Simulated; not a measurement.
# Cr, a composed functional: a self-consistent calculation at fixed positions

Program: an electronic-structure code (development build), plane waves with its own PAW datasets. The cell is a known structure type with other elements put in, at an estimated volume. It was generated, and needn't be a real material.

## Input

Lengths are in Å, energies in eV and positions fractional. Keys for the starting density, mixing and convergence are left out.

```yaml
crystal:
  lattice:
    - [0.0, 1.864853, 1.864853]
    - [1.864853, 0.0, 1.864853]
    - [1.864853, 1.864853, 0.0]
  atoms:
    - { symbol: Cr, position: [0.0, 0.0, 0.0] }
kpoints:
  mp_grid: { grid: [8, 8, 8], shift: [0.0, 0.0, 0.0] }
magnetization:
  spin_polarized: false
scf:
  occupations: { method: fermi_dirac }
  lower_state_search: "off"
hamiltonian:
  pseudopotentials: { kind: paw }
  xc: { exchange: r2scan, correlation: pbe }
basis:
  ecutwfc: 500
```

## Result

- Free energy: -3381.4331 eV per cell, -3381.4331 eV per atom (its zero depends on the PAW datasets)
- Energy extrapolated to zero smearing: -3381.4042 eV per cell
- Valence electrons: 14
- k-points at the start of the run: 29
- Spin: not polarised

Electrons near each atom are the smooth valence density's integral over a sphere (radii in Å: Cr 1.40). The spheres may overlap, only waves up to 11 Å⁻¹ are summed, and the values aren't ionic charges.

| Atom | Electrons |
|---|---|
| Cr 1 | 13.61 |

Long-wave Fourier components of the smooth valence density, as its integral over the cell times exp(-iG·r), in electrons:

| h k l | d, Å | Re | Im |
|---|---|---|---|
| 0 0 1 | 2.153 | 7.04 | 0.00 |
| 0 1 0 | 2.153 | 7.04 | 0.00 |
| 1 0 0 | 2.153 | 7.04 | 0.00 |
| 1 1 1 | 2.153 | 7.04 | 0.00 |
| 0 1 1 | 1.865 | 6.00 | 0.00 |
| 1 0 1 | 1.865 | 6.00 | 0.00 |
| 1 1 0 | 1.865 | 6.00 | 0.00 |
| 0 1 -1 | 1.319 | 3.55 | 0.00 |
| 1 0 -1 | 1.319 | 3.55 | 0.00 |
| 1 1 2 | 1.319 | 3.55 | 0.00 |
| 1 2 1 | 1.319 | 3.55 | 0.00 |
| 1 -1 0 | 1.319 | 3.55 | 0.00 |
| 2 1 1 | 1.319 | 3.55 | 0.00 |
| 0 1 2 | 1.125 | 2.34 | 0.00 |

This state isn't known to be the ground state.
